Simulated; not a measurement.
# PdNaBa4O8, r2SCAN: a self-consistent calculation at fixed positions

Program: an electronic-structure code (development build), plane waves with its own PAW datasets. The cell is a known structure type with other elements put in, at an estimated volume. It was generated, and needn't be a real material.

## Input

Lengths are in Å, energies in eV and positions fractional. Keys for the starting density, mixing and convergence are left out.

```yaml
crystal:
  lattice:
    - [0.0, 5.971158, 0.0]
    - [5.971158, 0.0, 0.0]
    - [2.985579, 2.985579, -7.737552]
  atoms:
    - { symbol: Pd, position: [0.0, 0.0, 0.0] }
    - { symbol: Na, position: [0.5, 0.5, 0.0] }
    - { symbol: Ba, position: [0.6178, 0.1178, 0.7644] }
    - { symbol: Ba, position: [0.1178, 0.6178, 0.7644] }
    - { symbol: Ba, position: [0.3822, 0.8822, 0.2356] }
    - { symbol: Ba, position: [0.8822, 0.3822, 0.2356] }
    - { symbol: O, position: [0.35, 0.35, 0.3] }
    - { symbol: O, position: [0.65, 0.65, 0.7] }
    - { symbol: O, position: [0.257, 0.257, 0.486] }
    - { symbol: O, position: [0.743, 0.743, 0.514] }
    - { symbol: O, position: [0.235, 0.235, 0.0] }
    - { symbol: O, position: [0.235, 0.765, 0.0] }
    - { symbol: O, position: [0.765, 0.765, 0.0] }
    - { symbol: O, position: [0.765, 0.235, 0.0] }
kpoints:
  mp_grid: { grid: [3, 3, 3], shift: [0.0, 0.0, 0.0] }
magnetization:
  spin_polarized: false
scf:
  occupations: { method: fermi_dirac }
  lower_state_search: "off"
hamiltonian:
  pseudopotentials: { kind: paw }
  xc: r2scan
basis:
  ecutwfc: 500
```

## Result

- Free energy: -36885.5651 eV per cell, -2634.6832 eV per atom (its zero depends on the PAW datasets)
- Energy extrapolated to zero smearing: -36885.4197 eV per cell
- Valence electrons: 115
- k-points at the start of the run: 6
- Spin: not polarised

Electrons near each atom are the smooth valence density's integral over a sphere (radii in Å: Pd 1.40, Na 1.40, Ba 1.40, O 0.95). The spheres may overlap, only waves up to 11 Å⁻¹ are summed, and the values aren't ionic charges.

| Atom | Electrons |
|---|---|
| Pd 1 | 17.79 |
| Na 2 | 8.64 |
| Ba 3 | 7.33 |
| Ba 4 | 7.33 |
| Ba 5 | 7.33 |
| Ba 6 | 7.33 |
| O 7 | 5.68 |
| O 8 | 5.68 |
| O 9 | 5.61 |
| O 10 | 5.61 |
| O 11 | 5.66 |
| O 12 | 5.66 |
| O 13 | 5.66 |
| O 14 | 5.66 |

Long-wave Fourier components of the smooth valence density, as its integral over the cell times exp(-iG·r), in electrons:

| h k l | d, Å | Re | Im |
|---|---|---|---|
| 0 0 1 | 7.738 | 36.7 | 0.00 |
| 0 1 0 | 5.571 | 2.60 | 0.00 |
| 1 0 0 | 5.571 | 2.60 | 0.00 |
| 0 1 1 | 5.571 | 2.60 | 0.00 |
| 1 0 1 | 5.571 | 2.60 | 0.00 |
| 1 1 1 | 4.222 | 20.9 | 0.00 |
| 1 -1 0 | 4.222 | 20.9 | 0.00 |
| 0 1 -1 | 3.904 | 19.1 | 0.00 |
| 1 0 -1 | 3.904 | 19.1 | 0.00 |
| 0 1 2 | 3.904 | 19.1 | 0.00 |
| 1 0 2 | 3.904 | 19.1 | 0.00 |
| 0 0 2 | 3.869 | 23.8 | 0.00 |
| 1 1 0 | 3.706 | 5.93 | 0.00 |
| 1 1 2 | 3.706 | 5.93 | 0.00 |

This state isn't known to be the ground state.
